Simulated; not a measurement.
# Au4In2Yb2, r2SCAN: a self-consistent calculation at fixed positions

Program: an electronic-structure code (development build), plane waves with its own PAW datasets. The cell is strained, with displaced atoms. It was generated, and needn't be a real material.

## Input

Lengths are in Å, energies in eV and positions fractional. Keys for the starting density, mixing and convergence are left out.

```yaml
crystal:
  lattice:
    - [-3.134077, 6.671531, 3.24256]
    - [3.319264, 0.0291, 3.369547]
    - [3.419727, 3.514271, -0.071362]
  atoms:
    - { symbol: Au, position: [0.146453, 0.375183, 0.233425] }
    - { symbol: Au, position: [0.653846, 0.881337, 0.251153] }
    - { symbol: Au, position: [0.381103, 0.176734, 0.624105] }
    - { symbol: Au, position: [0.85388, 0.694282, 0.696608] }
    - { symbol: In, position: [0.008812, 0.043654, 0.9196] }
    - { symbol: In, position: [0.466094, 0.415202, 0.036553] }
    - { symbol: Yb, position: [0.250193, 0.78615, 0.437649] }
    - { symbol: Yb, position: [0.738116, 0.230273, 0.544614] }
kpoints:
  mp_grid: { grid: [3, 5, 5], shift: [0.0, 0.0, 0.5] }
magnetization:
  spin_polarized: false
scf:
  occupations: { method: cold, width: 0.0518 }
  lower_state_search: standard
hamiltonian:
  pseudopotentials: { kind: paw }
  xc: r2scan
basis:
  ecutwfc: 500
```

## Result

- Free energy: -91491.8171 eV per cell, -11436.4771 eV per atom (its zero depends on the PAW datasets)
- Energy extrapolated to zero smearing: -91491.8175 eV per cell
- Valence electrons: 150
- k-points at the start of the run: 38
- Spin: not polarised

Electrons near each atom are the smooth valence density's integral over a sphere (radii in Å: Au 1.40, In 1.40, Yb 1.40). The spheres may overlap, only waves up to 11 Å⁻¹ are summed, and the values aren't ionic charges.

| Atom | Electrons |
|---|---|
| Au 1 | 18.17 |
| Au 2 | 18.03 |
| Au 3 | 18.19 |
| Au 4 | 18.04 |
| In 5 | 11.59 |
| In 6 | 11.90 |
| Yb 7 | 22.29 |
| Yb 8 | 22.34 |

Long-wave Fourier components of the smooth valence density, as the integral over the cell of the density times exp(-iG·r), in electrons:

| h k l | d, Å | Re | Im |
|---|---|---|---|
| 1 0 0 | 7.539 | -3.00 | -0.68 |
| 1 0 1 | 4.214 | -10.1 | 5.60 |
| 0 1 0 | 4.086 | 9.53 | -7.46 |
| 0 1 1 | 4.066 | -1.87 | 2.35 |
| 0 0 1 | 4.020 | -32.1 | -4.58 |
| 1 1 1 | 3.910 | -10.2 | 5.55 |
| 1 -1 0 | 3.863 | -3.89 | -1.64 |
| 2 0 0 | 3.769 | -30.9 | 0.88 |
| 2 0 1 | 3.412 | 4.28 | 0.21 |
| 1 1 0 | 3.372 | -1.49 | 15.5 |
| 1 -1 -1 | 3.319 | 1.55 | 6.04 |
| 1 0 -1 | 3.121 | 19.6 | -6.42 |
| 2 1 1 | 3.079 | -3.57 | -4.27 |
| 2 -1 0 | 3.025 | -1.99 | 7.26 |

This state isn't known to be the ground state.
